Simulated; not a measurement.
# La2Co2O3Se2, r2SCAN: a self-consistent calculation at fixed positions

Program: an electronic-structure code (development build), plane waves with its own PAW datasets. The cell is strained, with displaced atoms. It was generated, and needn't be a real material.

## Input

Lengths are in Å, energies in eV and positions fractional. Keys for the starting density, mixing and convergence are left out.

```yaml
crystal:
  lattice:
    - [0.067011, 4.157929, 0.032932]
    - [4.268571, 0.067011, 0.019728]
    - [2.123136, 2.037927, -8.909636]
  atoms:
    - { symbol: La, position: [0.658216, 0.659019, 0.64079] }
    - { symbol: La, position: [0.303442, 0.313415, 0.373923] }
    - { symbol: Co, position: [0.014956, 0.478185, 0.000532] }
    - { symbol: Co, position: [0.504335, 0.005594, 0.020744] }
    - { symbol: O, position: [0.26448, 0.77408, 0.496213] }
    - { symbol: O, position: [0.737519, 0.250479, 0.494718] }
    - { symbol: O, position: [0.48473, 0.517476, 0.996687] }
    - { symbol: Se, position: [0.081753, 0.087205, 0.799703] }
    - { symbol: Se, position: [0.870561, 0.905984, 0.181381] }
kpoints:
  mp_grid: { grid: [5, 4, 2], shift: [0.5, 0.5, 0.0] }
magnetization:
  spin_polarized: false
scf:
  occupations: { method: fermi_dirac }
  lower_state_search: "off"
hamiltonian:
  pseudopotentials: { kind: paw }
  xc: r2scan
basis:
  ecutwfc: 500
```

## Result

- Free energy: -35463.4844 eV per cell, -3940.3872 eV per atom (its zero depends on the PAW datasets)
- Energy extrapolated to zero smearing: -35463.4117 eV per cell
- Valence electrons: 106
- k-points at the start of the run: 20
- Spin: not polarised

Electrons near each atom are the smooth valence density's integral over a sphere (radii in Å: La 1.40, Co 1.39, O 0.95, Se 1.40). The spheres may overlap, only waves up to 11 Å⁻¹ are summed, and the values aren't ionic charges.

| Atom | Electrons |
|---|---|
| La 1 | 8.15 |
| La 2 | 8.22 |
| Co 3 | 16.39 |
| Co 4 | 16.40 |
| O 5 | 5.72 |
| O 6 | 5.72 |
| O 7 | 5.60 |
| Se 8 | 15.04 |
| Se 9 | 15.13 |

Long-wave Fourier components of the smooth valence density, as its integral over the cell times exp(-iG·r), in electrons:

| h k l | d, Å | Re | Im |
|---|---|---|---|
| 0 0 1 | 8.935 | 24.8 | -1.12 |
| 0 0 2 | 4.467 | 24.0 | -5.20 |
| 0 1 0 | 4.159 | 11.8 | -2.03 |
| 0 1 1 | 4.141 | 10.5 | -2.21 |
| 1 0 0 | 4.062 | 8.60 | 0.93 |
| 1 0 1 | 4.034 | 13.0 | 4.55 |
| 0 1 -1 | 3.484 | -0.50 | 1.57 |
| 0 1 2 | 3.454 | -1.29 | -6.23 |
| 1 0 -1 | 3.434 | -1.46 | -2.05 |
| 1 0 2 | 3.383 | 0.12 | 0.98 |
| 1 1 1 | 3.025 | -0.28 | 8.78 |
| 0 0 3 | 2.978 | 6.45 | -9.87 |
| 1 -1 0 | 2.931 | -0.34 | 6.08 |
| 1 1 0 | 2.882 | -8.83 | -0.29 |

This state isn't known to be the ground state.
